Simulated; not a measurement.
# CoO2H, PBE0: a self-consistent calculation at fixed positions

Program: an electronic-structure code (development build), plane waves with its own PAW datasets. The cell matches entry 9009884 of the Crystallography Open Database, at 0.994 times its volume per atom.

## Input

Lengths are in Å, energies in eV and positions fractional. Keys for the starting density, mixing and convergence are left out.

```yaml
crystal:
  lattice:
    - [1.42248366, 0.82126852, 4.37405493]
    - [-1.42248366, 0.82126852, 4.37405493]
    - [0.0, -1.64254702, 4.37405493]
  atoms:
    - { symbol: Co, position: [0.0, 0.0, 0.0], spin: 3.0 }
    - { symbol: O, position: [0.4051, 0.4051, 0.4051] }
    - { symbol: O, position: [0.5949, 0.5949, 0.5949] }
    - { symbol: H, position: [0.5, 0.5, 0.5] }
kpoints:
  mp_grid: { grid: [5, 5, 5], shift: [0, 0, 0] }
magnetization:
  spin_polarized: true
scf:
  occupations: { method: fermi_dirac }
hamiltonian:
  pseudopotentials: { kind: paw }
  xc: pbe0
basis:
  ecutwfc: 420
```

## Result

The hybrid ran on the mesh above. Its free energy and density were then corrected to a 7×7×7 mesh, by adding the change that a PBE run showed between the two meshes.

- Free energy: -6274.7382 eV per cell, -1568.6846 eV per atom (its zero depends on the PAW datasets)
- Valence electrons: 30
- k-points at the start of the run: 19
- Spin: collinear, with every site's spin moment under 0.01 μB

Electrons near each atom are the smooth valence density's integral over a sphere (radii in Å: Co 1.39, O 0.95, H 0.66). The spheres may overlap, only waves up to 11 Å⁻¹ are summed, and the values aren't ionic charges.

| Atom | Electrons |
|---|---|
| Co 1 | 18.05 |
| O 2 | 5.85 |
| O 3 | 5.85 |
| H 4 | 0.74 |

Long-wave Fourier components of the smooth valence density, as its integral over the cell times exp(-iG·r), in electrons:

| h k l | d, Å | Re | Im |
|---|---|---|---|
| 1 1 1 | 4.374 | 15.9 | 0.00 |
| 0 0 1 | 2.421 | 4.35 | 0.00 |
| 0 1 0 | 2.421 | 4.35 | 0.00 |
| 1 0 0 | 2.421 | 4.35 | 0.00 |
| 1 1 0 | 2.307 | 13.7 | 0.00 |
| 0 1 1 | 2.307 | 13.7 | 0.00 |
| 1 0 1 | 2.307 | 13.7 | 0.00 |
| 2 2 2 | 2.187 | 4.40 | 0.00 |
| 1 1 2 | 1.970 | 5.42 | 0.00 |
| 1 2 1 | 1.970 | 5.42 | 0.00 |
| 2 1 1 | 1.970 | 5.42 | 0.00 |
| 2 1 2 | 1.796 | 13.4 | 0.00 |
| 2 2 1 | 1.796 | 13.4 | 0.00 |
| 1 2 2 | 1.796 | 13.4 | 0.00 |

This state isn't known to be the ground state. A hybrid can settle in a wrong state on a partly filled d or f shell, so these values are doubtful.
